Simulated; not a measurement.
# Cu4IYb, r2SCAN: a self-consistent calculation at fixed positions

Program: an electronic-structure code (development build), plane waves with its own PAW datasets. The cell is a known structure type with other elements put in, at an estimated volume. It was generated, and needn't be a real material.

## Input

Lengths are in Å, energies in eV and positions fractional. Keys for the starting density, mixing and convergence are left out.

```yaml
crystal:
  lattice:
    - [0.0, 3.83022, 3.83022]
    - [3.83022, 0.0, 3.83022]
    - [3.83022, 3.83022, 0.0]
  atoms:
    - { symbol: Cu, position: [0.6254, 0.6254, 0.6254] }
    - { symbol: Cu, position: [0.1238, 0.6254, 0.6254] }
    - { symbol: Cu, position: [0.6254, 0.6254, 0.1238] }
    - { symbol: Cu, position: [0.6254, 0.1238, 0.6254] }
    - { symbol: I, position: [0.0, 0.0, 0.0] }
    - { symbol: Yb, position: [0.25, 0.25, 0.25] }
kpoints:
  mp_grid: { grid: [4, 4, 4], shift: [0.0, 0.0, 0.0] }
magnetization:
  spin_polarized: false
scf:
  occupations: { method: fermi_dirac }
  lower_state_search: standard
hamiltonian:
  pseudopotentials: { kind: paw }
  xc: r2scan
basis:
  ecutwfc: 500
```

## Result

- Free energy: -47858.1575 eV per cell, -7976.3596 eV per atom (its zero depends on the PAW datasets)
- Energy extrapolated to zero smearing: -47858.0753 eV per cell
- Valence electrons: 117
- k-points at the start of the run: 8
- Spin: not polarised

Electrons near each atom are the smooth valence density's integral over a sphere (radii in Å: Cu 1.40, I 1.40, Yb 1.40). The spheres may overlap, only waves up to 11 Å⁻¹ are summed, and the values aren't ionic charges.

| Atom | Electrons |
|---|---|
| Cu 1 | 18.48 |
| Cu 2 | 18.48 |
| Cu 3 | 18.48 |
| Cu 4 | 18.48 |
| I 5 | 15.05 |
| Yb 6 | 21.99 |

Long-wave Fourier components of the smooth valence density, as its integral over the cell times exp(-iG·r), in electrons:

| h k l | d, Å | Re | Im |
|---|---|---|---|
| 0 0 1 | 4.423 | -10.4 | 4.14 |
| 0 1 0 | 4.423 | -10.4 | 4.14 |
| 1 0 0 | 4.423 | -10.4 | 4.14 |
| 1 1 1 | 4.423 | -10.4 | -4.14 |
| 0 1 1 | 3.830 | -6.84 | 0.00 |
| 1 0 1 | 3.830 | -6.84 | 0.00 |
| 1 1 0 | 3.830 | -6.84 | 0.00 |
| 0 1 -1 | 2.708 | 24.7 | 0.00 |
| 1 0 -1 | 2.708 | 24.7 | 0.00 |
| 1 1 2 | 2.708 | 24.7 | 0.00 |
| 1 2 1 | 2.708 | 24.7 | 0.00 |
| 1 -1 0 | 2.708 | 24.7 | 0.00 |
| 2 1 1 | 2.708 | 24.7 | 0.00 |
| 0 1 2 | 2.310 | 25.6 | 31.5 |

This state isn't known to be the ground state.
